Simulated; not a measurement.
# Si8Zr4, PBE: a self-consistent calculation at fixed positions

Program: an electronic-structure code (development build), plane waves with its own PAW datasets. The cell is a slab in vacuum. It was generated, and needn't be a real material.

## Input

Lengths are in Å, energies in eV and positions fractional. Keys for the starting density, mixing and convergence are left out.

```yaml
crystal:
  lattice:
    - [3.63552, 0.0, 0.0]
    - [0.213423, -3.622164, 0.0]
    - [0.0, 0.0, 23.733141]
  atoms:
    - { symbol: Si, position: [0.706618, 0.765619, 0.136046] }
    - { symbol: Si, position: [0.200687, 0.759366, 0.432122] }
    - { symbol: Si, position: [0.68629, 0.280071, 0.07401] }
    - { symbol: Si, position: [0.202708, 0.248348, 0.374765] }
    - { symbol: Zr, position: [0.193778, 0.745002, 0.044486] }
    - { symbol: Zr, position: [0.685597, 0.757614, 0.340434] }
    - { symbol: Zr, position: [0.184516, 0.269444, 0.172155] }
    - { symbol: Zr, position: [0.705256, 0.286752, 0.468917] }
    - { symbol: Si, position: [0.216399, 0.776892, 0.253587] }
    - { symbol: Si, position: [0.692551, 0.802814, 0.554564] }
    - { symbol: Si, position: [0.723777, 0.253022, 0.256838] }
    - { symbol: Si, position: [0.240977, 0.250273, 0.556371] }
kpoints:
  mp_grid: { grid: [5, 5, 1], shift: [0.0, 0.0, 0.0] }
magnetization:
  spin_polarized: false
scf:
  occupations: { method: fermi_dirac }
  lower_state_search: "off"
hamiltonian:
  pseudopotentials: { kind: paw }
  xc: pbe
basis:
  ecutwfc: 420
```

## Result

- Free energy: -21824.8694 eV per cell, -1818.7391 eV per atom (its zero depends on the PAW datasets)
- Energy extrapolated to zero smearing: -21824.7461 eV per cell
- Valence electrons: 80
- k-points at the start of the run: 13
- Spin: not polarised

Electrons near each atom are the smooth valence density's integral over a sphere (radii in Å: Si 1.40, Zr 1.40). The spheres may overlap, only waves up to 11 Å⁻¹ are summed, and the values aren't ionic charges.

| Atom | Electrons |
|---|---|
| Si 1 | 3.82 |
| Si 2 | 3.90 |
| Si 3 | 3.86 |
| Si 4 | 3.90 |
| Zr 5 | 10.18 |
| Zr 6 | 10.41 |
| Zr 7 | 10.41 |
| Zr 8 | 10.34 |
| Si 9 | 3.65 |
| Si 10 | 3.41 |
| Si 11 | 3.66 |
| Si 12 | 3.39 |

Long-wave Fourier components of the smooth valence density, as its integral over the cell times exp(-iG·r), in electrons:

| h k l | d, Å | Re | Im |
|---|---|---|---|
| 0 0 1 | 23.733 | -8.95 | -40.3 |
| 0 0 2 | 11.867 | 11.4 | -5.29 |
| 0 0 3 | 7.911 | -5.33 | -12.5 |
| 0 0 4 | 5.933 | 1.00 | -5.95 |
| 0 0 5 | 4.747 | -0.23 | -0.88 |
| 0 0 6 | 3.955 | 8.99 | -6.73 |
| 1 0 0 | 3.629 | -0.09 | 0.22 |
| 0 1 0 | 3.622 | -1.66 | -0.06 |
| 1 0 1 | 3.587 | 5.39 | -15.3 |
| 1 0 -1 | 3.587 | 6.56 | -14.0 |
| 0 1 1 | 3.581 | 0.38 | 6.48 |
| 0 1 -1 | 3.581 | -0.46 | 4.92 |
| 1 0 2 | 3.470 | -12.8 | -3.53 |
| 1 0 -2 | 3.470 | 11.4 | 6.16 |

This state isn't known to be the ground state.
